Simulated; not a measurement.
# Bi2YIO4, r2SCAN: a self-consistent calculation at fixed positions

Program: an electronic-structure code (development build), plane waves with its own PAW datasets. The cell matches entry 1526549 of the Crystallography Open Database, at 1.020 times its volume per atom.

## Input

Lengths are in Å, energies in eV and positions fractional. Keys for the starting density, mixing and convergence are left out.

```yaml
crystal:
  lattice:
    - [3.924209, 0.0, 0.0]
    - [0.0, 3.924209, 0.0]
    - [0.0, 0.0, 9.616966]
  atoms:
    - { symbol: Bi, position: [0.5, 0.5, 0.7414] }
    - { symbol: Bi, position: [0.5, 0.5, 0.2586] }
    - { symbol: "Y", position: [0.0, 0.0, 0.0] }
    - { symbol: I, position: [0.0, 0.0, 0.5] }
    - { symbol: O, position: [0.5, 0.0, 0.858] }
    - { symbol: O, position: [0.0, 0.5, 0.858] }
    - { symbol: O, position: [0.5, 0.0, 0.142] }
    - { symbol: O, position: [0.0, 0.5, 0.142] }
kpoints:
  mp_grid: { grid: [5, 5, 2], shift: [0.5, 0.5, 0.0] }
magnetization:
  spin_polarized: false
scf:
  occupations: { method: methfessel_paxton, width: 0.0323 }
  lower_state_search: "off"
hamiltonian:
  pseudopotentials: { kind: paw }
  xc: r2scan
basis:
  ecutwfc: 500
```

## Result

- Free energy: -38490.5308 eV per cell, -4811.3163 eV per atom (its zero depends on the PAW datasets)
- Energy extrapolated to zero smearing: -38490.5308 eV per cell
- Valence electrons: 82
- k-points at the start of the run: 12
- Spin: not polarised

Electrons near each atom are the smooth valence density's integral over a sphere (radii in Å: Bi 1.40, Y 1.40, I 1.40, O 0.95). The spheres may overlap, only waves up to 11 Å⁻¹ are summed, and the values aren't ionic charges.

| Atom | Electrons |
|---|---|
| Bi 1 | 12.66 |
| Bi 2 | 12.66 |
| Y 3 | 8.84 |
| I 4 | 15.15 |
| O 5 | 5.72 |
| O 6 | 5.72 |
| O 7 | 5.72 |
| O 8 | 5.72 |

Long-wave Fourier components of the smooth valence density, as the integral over the cell of the density times exp(-iG·r), in electrons:

| h k l | d, Å | Re | Im |
|---|---|---|---|
| 0 0 1 | 9.617 | 7.20 | 0.00 |
| 0 0 2 | 4.809 | -5.37 | 0.00 |
| 0 1 0 | 3.924 | -0.52 | 0.00 |
| 1 0 0 | 3.924 | -0.52 | 0.00 |
| 0 1 1 | 3.633 | -4.24 | 0.00 |
| 0 1 -1 | 3.633 | -4.24 | 0.00 |
| 1 0 1 | 3.633 | -4.24 | 0.00 |
| 1 0 -1 | 3.633 | -4.24 | 0.00 |
| 0 0 3 | 3.206 | -19.2 | 0.00 |
| 0 1 2 | 3.040 | 31.4 | 0.00 |
| 0 1 -2 | 3.040 | 31.4 | 0.00 |
| 1 0 2 | 3.040 | 31.4 | 0.00 |
| 1 0 -2 | 3.040 | 31.4 | 0.00 |
| 1 1 0 | 2.775 | 11.3 | 0.00 |

This state isn't known to be the ground state.
